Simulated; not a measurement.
# In2Sb4S8Cl2, a composed functional: a self-consistent calculation at fixed positions

Program: an electronic-structure code (development build), plane waves with its own PAW datasets. The cell is a slab in vacuum. It was generated, and needn't be a real material.

## Input

Lengths are in Å, energies in eV and positions fractional. Keys for the starting density, mixing and convergence are left out.

```yaml
crystal:
  lattice:
    - [11.622882, 0.0, 0.0]
    - [-0.043467, -3.838176, 0.0]
    - [0.0, 0.0, 25.03880906]
  atoms:
    - { symbol: In, position: [0.391091, 0.398157, 0.46355733] }
    - { symbol: In, position: [0.42445, 0.872223, 0.33947302] }
    - { symbol: Sb, position: [0.425187, 0.85708, 0.6151167] }
    - { symbol: Sb, position: [0.950179, 0.81039, 0.54772485] }
    - { symbol: Sb, position: [0.037686, 0.872744, 0.36664831] }
    - { symbol: Sb, position: [0.750684, 0.379436, 0.43956248] }
    - { symbol: S, position: [0.987677, 0.327857, 0.4564611] }
    - { symbol: S, position: [0.834864, 0.937168, 0.35393033] }
    - { symbol: S, position: [0.622749, 0.877661, 0.64653562] }
    - { symbol: S, position: [0.746407, 0.846718, 0.51341083] }
    - { symbol: S, position: [0.511615, 0.366454, 0.55366153] }
    - { symbol: S, position: [0.867705, 0.393254, 0.61933376] }
    - { symbol: Cl, position: [0.2534, 0.887886, 0.50287234] }
    - { symbol: Cl, position: [0.134052, 0.842042, 0.66052699] }
    - { symbol: S, position: [0.277959, 0.394304, 0.36684258] }
    - { symbol: S, position: [0.525502, 0.870358, 0.422846] }
kpoints:
  mp_grid: { grid: [2, 5, 1], shift: [0.5, 0.5, 0.0] }
magnetization:
  spin_polarized: false
scf:
  occupations: { method: gaussian, width: 0.0129 }
  lower_state_search: "off"
hamiltonian:
  pseudopotentials: { kind: paw }
  xc:
    exchange: { pbe: { weight: 1.0, kappa: 1.271, mu: 0.2515 } }
    correlation: lda
efield:
  axis: 3
  dipole_correction: true
basis:
  ecutwfc: 420
```

## Result

- Free energy: -47332.3919 eV per cell, -2958.2745 eV per atom (its zero depends on the PAW datasets)
- Energy extrapolated to zero smearing: -47332.3893 eV per cell
- Valence electrons: 148
- k-points at the start of the run: 5
- Spin: not polarised

Electrons near each atom are the smooth valence density's integral over a sphere (radii in Å: In 1.40, Sb 1.40, S 1.32, Cl 1.28). The spheres may overlap, only waves up to 11 Å⁻¹ are summed, and the values aren't ionic charges.

| Atom | Electrons |
|---|---|
| In 1 | 11.30 |
| In 2 | 11.44 |
| Sb 3 | 12.91 |
| Sb 4 | 12.85 |
| Sb 5 | 12.86 |
| Sb 6 | 12.82 |
| S 7 | 5.19 |
| S 8 | 5.28 |
| S 9 | 5.09 |
| S 10 | 5.31 |
| S 11 | 5.25 |
| S 12 | 5.03 |
| Cl 13 | 6.24 |
| Cl 14 | 6.03 |
| S 15 | 5.29 |
| S 16 | 5.42 |

Long-wave Fourier components of the smooth valence density, as its integral over the cell times exp(-iG·r), in electrons:

| h k l | d, Å | Re | Im |
|---|---|---|---|
| 0 0 1 | 25.039 | -117 | -12.3 |
| 0 0 2 | 12.519 | 47.0 | 15.4 |
| 1 0 0 | 11.622 | -5.43 | -1.39 |
| 1 0 1 | 10.542 | 0.95 | -4.56 |
| 1 0 -1 | 10.542 | 6.32 | -0.01 |
| 1 0 2 | 8.518 | 2.37 | 13.4 |
| 1 0 -2 | 8.518 | -2.22 | 5.18 |
| 0 0 3 | 8.346 | 12.7 | -8.81 |
| 1 0 3 | 6.779 | -1.20 | -14.1 |
| 1 0 -3 | 6.779 | -3.98 | -9.14 |
| 0 0 4 | 6.260 | -29.8 | 0.35 |
| 2 0 0 | 5.811 | 20.1 | 29.7 |
| 2 0 1 | 5.661 | -6.80 | -24.9 |
| 2 0 -1 | 5.661 | -20.8 | -26.0 |

This state isn't known to be the ground state.
